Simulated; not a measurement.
# KCrF6Cs, a composed functional +U: a self-consistent calculation at fixed positions

Program: an electronic-structure code (development build), plane waves with its own PAW datasets. The cell is a crystal's, with a point defect. It was generated, and needn't be a real material.

## Input

Lengths are in Å, energies in eV and positions fractional. Keys for the starting density, mixing and convergence are left out.

```yaml
crystal:
  lattice:
    - [0.05296, 4.706252, 4.668023]
    - [4.51723, 0.103757, 4.617225]
    - [4.540497, 4.678721, 0.080491]
  atoms:
    - { symbol: K, position: [0.441312, 0.523938, 0.538802] }
    - { symbol: Cr, position: [0.007603, 0.971882, 0.021487] }
    - { symbol: F, position: [0.793139, 0.215293, 0.215299] }
    - { symbol: F, position: [0.241016, 0.756636, 0.197176] }
    - { symbol: F, position: [0.179041, 0.762722, 0.78525] }
    - { symbol: F, position: [0.769009, 0.219089, 0.805533] }
    - { symbol: F, position: [0.239059, 0.220878, 0.80218] }
    - { symbol: F, position: [0.764656, 0.804058, 0.208471] }
    - { symbol: Cs, position: [0.728871, 0.759091, 0.761851] }
kpoints:
  mp_grid: { grid: [4, 4, 4], shift: [0.0, 0.0, 0.5] }
magnetization:
  spin_polarized: false
scf:
  occupations: { method: cold, width: 0.0433 }
  lower_state_search: "off"
hamiltonian:
  pseudopotentials: { kind: paw }
  xc:
    exchange: { pbe: { weight: 1.0, kappa: 0.702, mu: 0.2723 } }
    correlation: { pbe: { weight: 1.0, beta: 0.0384 } }
  hubbard:
    projectors: all-electron-ortho-atomic
    sites: [{ species: Cr, l: d, u: 4.53, j: 0.54 }]
basis:
  ecutwfc: 420
```

## Result

- Free energy: -15572.3279 eV per cell, -1730.2587 eV per atom (its zero depends on the PAW datasets)
- Energy extrapolated to zero smearing: -15572.3279 eV per cell
- Valence electrons: 74
- k-points at the start of the run: 32
- Spin: not polarised

Electrons near each atom are the smooth valence density's integral over a sphere (radii in Å: K 1.40, Cr 1.40, F 0.96, Cs 1.40). The spheres may overlap, only waves up to 11 Å⁻¹ are summed, and the values aren't ionic charges.

| Atom | Electrons |
|---|---|
| K 1 | 7.95 |
| Cr 2 | 13.37 |
| F 3 | 6.63 |
| F 4 | 6.65 |
| F 5 | 6.67 |
| F 6 | 6.61 |
| F 7 | 6.63 |
| F 8 | 6.64 |
| Cs 9 | 6.68 |

Eigenvalues of the Hubbard occupation matrices (for one spin):

- Cr 2 3d: 0.16 0.18 0.34 0.35 0.98

Long-wave Fourier components of the smooth valence density, as its integral over the cell times exp(-iG·r), in electrons:

| h k l | d, Å | Re | Im |
|---|---|---|---|
| 1 1 1 | 5.380 | 9.25 | -5.84 |
| 1 0 0 | 5.297 | 11.0 | 3.18 |
| 0 0 1 | 5.257 | 16.1 | 6.08 |
| 0 1 0 | 5.222 | 11.6 | 8.85 |
| 1 0 1 | 4.639 | 25.7 | -0.49 |
| 1 1 0 | 4.601 | 25.2 | 6.08 |
| 0 1 1 | 4.502 | 25.0 | -2.80 |
| 2 1 1 | 3.314 | 6.96 | 5.97 |
| 1 1 2 | 3.258 | 8.89 | -6.70 |
| 1 2 1 | 3.228 | 7.59 | 1.39 |
| 0 1 -1 | 3.221 | 9.21 | 3.79 |
| 1 0 -1 | 3.208 | 7.96 | 3.26 |
| 1 -1 0 | 3.204 | 7.45 | 2.94 |
| 2 1 2 | 2.824 | -6.58 | 0.49 |

This state isn't known to be the ground state.
